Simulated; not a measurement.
# ScPd, PBE: a self-consistent calculation at fixed positions

Program: an electronic-structure code (development build), plane waves with its own PAW datasets. The cell is a known structure type with other elements put in, then strained and with its atoms displaced. It was generated, and needn't be a real material.

## Input

Lengths are in Å, energies in eV and positions fractional. Keys for the starting density, mixing and convergence are left out.

```yaml
crystal:
  lattice:
    - [3.277525, -0.025929, 0.019878]
    - [-0.025929, 3.32973, 0.017346]
    - [0.019878, 0.017346, 3.304837]
  atoms:
    - { symbol: Sc, position: [0.506839, 0.559871, 0.463999] }
    - { symbol: Pd, position: [0.965341, 0.011871, 0.029012] }
kpoints:
  mp_grid: { grid: [6, 5, 5], shift: [0.5, 0.5, 0.0] }
magnetization:
  spin_polarized: false
scf:
  occupations: { method: fermi_dirac }
  lower_state_search: "off"
hamiltonian:
  pseudopotentials: { kind: paw }
  xc: pbe
basis:
  ecutwfc: 420
```

## Result

- Free energy: -9110.2807 eV per cell, -4555.1403 eV per atom (its zero depends on the PAW datasets)
- Energy extrapolated to zero smearing: -9110.2487 eV per cell
- Valence electrons: 29
- k-points at the start of the run: 75
- Spin: not polarised

Electrons near each atom are the smooth valence density's integral over a sphere (radii in Å: Sc 1.40, Pd 1.40). The spheres may overlap, only waves up to 11 Å⁻¹ are summed, and the values aren't ionic charges.

| Atom | Electrons |
|---|---|
| Sc 1 | 9.64 |
| Pd 2 | 17.38 |

Long-wave Fourier components of the smooth valence density, as its integral over the cell times exp(-iG·r), in electrons:

| h k l | d, Å | Re | Im |
|---|---|---|---|
| 0 1 0 | 3.329 | 6.19 | 1.61 |
| 0 0 1 | 3.304 | 5.69 | -3.84 |
| 1 0 0 | 3.277 | 5.41 | 3.01 |
| 0 1 1 | 2.358 | 13.8 | -3.07 |
| 1 -1 0 | 2.354 | 13.5 | 4.26 |
| 1 0 1 | 2.341 | 14.0 | 1.22 |
| 0 1 -1 | 2.333 | 13.0 | -1.80 |
| 1 1 0 | 2.317 | 13.3 | -0.69 |
| 1 0 -1 | 2.313 | 12.9 | 2.21 |
| 1 -1 1 | 1.919 | 3.52 | -1.30 |
| 1 -1 -1 | 1.916 | 2.24 | 2.71 |
| 1 1 1 | 1.912 | 3.03 | 0.47 |
| 1 1 -1 | 1.883 | 3.28 | 4.37 |
| 0 2 0 | 1.665 | 7.46 | -2.82 |

This state isn't known to be the ground state.
